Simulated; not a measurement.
# V4Si2O8, PBE +U: a self-consistent calculation at fixed positions

Program: an electronic-structure code (development build), plane waves with its own PAW datasets. The cell is a known structure type with other elements put in, at an estimated volume. It was generated, and needn't be a real material.

## Input

Lengths are in Å, energies in eV and positions fractional. Keys for the starting density, mixing and convergence are left out.

```yaml
crystal:
  lattice:
    - [0.0, 4.12055411, 4.12055411]
    - [4.12055411, 0.0, 4.12055411]
    - [4.12055411, 4.12055411, 0.0]
  atoms:
    - { symbol: V, position: [0.625, 0.625, 0.625], spin: 2.0 }
    - { symbol: V, position: [0.125, 0.625, 0.625], spin: 2.0 }
    - { symbol: V, position: [0.625, 0.625, 0.125], spin: 2.0 }
    - { symbol: V, position: [0.625, 0.125, 0.625], spin: 2.0 }
    - { symbol: Si, position: [0.0, 0.0, 0.0], spin: 0.0 }
    - { symbol: Si, position: [0.25, 0.25, 0.25], spin: 0.0 }
    - { symbol: O, position: [0.3689, 0.3689, 0.3689], spin: 0.0 }
    - { symbol: O, position: [0.3567, 0.8811, 0.8811], spin: 0.0 }
    - { symbol: O, position: [0.3689, 0.3689, 0.8933], spin: 0.0 }
    - { symbol: O, position: [0.8811, 0.3567, 0.8811], spin: 0.0 }
    - { symbol: O, position: [0.8933, 0.3689, 0.3689], spin: 0.0 }
    - { symbol: O, position: [0.8811, 0.8811, 0.8811], spin: 0.0 }
    - { symbol: O, position: [0.3689, 0.8933, 0.3689], spin: 0.0 }
    - { symbol: O, position: [0.8811, 0.8811, 0.3567], spin: 0.0 }
kpoints:
  mp_grid: { grid: [4, 4, 4], shift: [0.0, 0.0, 0.0] }
magnetization:
  spin_polarized: true
scf:
  occupations: { method: fermi_dirac }
hamiltonian:
  pseudopotentials: { kind: paw }
  xc: pbe
  hubbard:
    projectors: all-electron-ortho-atomic
    sites: [{ species: V, l: d, u_eff: 4.57 }]
basis:
  ecutwfc: 420
```

## Result

- Free energy: -17463.5131 eV per cell, -1247.3938 eV per atom (its zero depends on the PAW datasets)
- Energy extrapolated to zero smearing: -17463.5131 eV per cell
- Valence electrons: 108
- k-points at the start of the run: 36 (the crystal's symmetry wasn't imposed)
- Spin: collinear
- Total spin moment of the cell: about 0.0 μB

Electrons near each atom are the smooth valence density's integral over a sphere (radii in Å: V 1.40, Si 1.40, O 0.95). The spheres may overlap, only waves up to 11 Å⁻¹ are summed, and the values aren't ionic charges. The spin moments are the program's own, from other spheres that don't overlap.

| Atom | Electrons | Spin moment, μB |
|---|---|---|
| V 1 | 12.49 | -2.20 |
| V 2 | 12.49 | -2.20 |
| V 3 | 12.49 | 2.20 |
| V 4 | 12.49 | 2.20 |
| Si 5 | 6.12 | 0.00 |
| Si 6 | 6.12 | 0.00 |
| O 7 | 5.87 | 0.00 |
| O 8 | 5.87 | 0.00 |
| O 9 | 5.87 | 0.00 |
| O 10 | 5.87 | 0.00 |
| O 11 | 5.87 | 0.00 |
| O 12 | 5.87 | 0.00 |
| O 13 | 5.87 | 0.00 |
| O 14 | 5.87 | 0.00 |

Long-wave Fourier components of the smooth valence density, as its integral over the cell times exp(-iG·r), in electrons:

| h k l | d, Å | Re | Im |
|---|---|---|---|
| 0 0 1 | 4.758 | -11.0 | 11.0 |
| 0 1 0 | 4.758 | -11.0 | 11.0 |
| 1 0 0 | 4.758 | -11.0 | 11.0 |
| 1 1 1 | 4.758 | -11.0 | -11.0 |
| 0 1 -1 | 2.914 | 1.80 | 0.00 |
| 1 0 -1 | 2.914 | 1.81 | 0.00 |
| 1 1 2 | 2.914 | 1.81 | 0.00 |
| 1 2 1 | 2.914 | 1.81 | 0.00 |
| 1 -1 0 | 2.914 | 1.81 | 0.00 |
| 2 1 1 | 2.914 | 1.80 | 0.00 |
| 0 1 2 | 2.485 | 11.2 | 11.2 |
| 0 2 1 | 2.485 | 11.2 | 11.2 |
| 1 0 2 | 2.485 | 11.2 | 11.2 |
| 1 1 -1 | 2.485 | 11.2 | -11.2 |

This state isn't known to be the ground state.
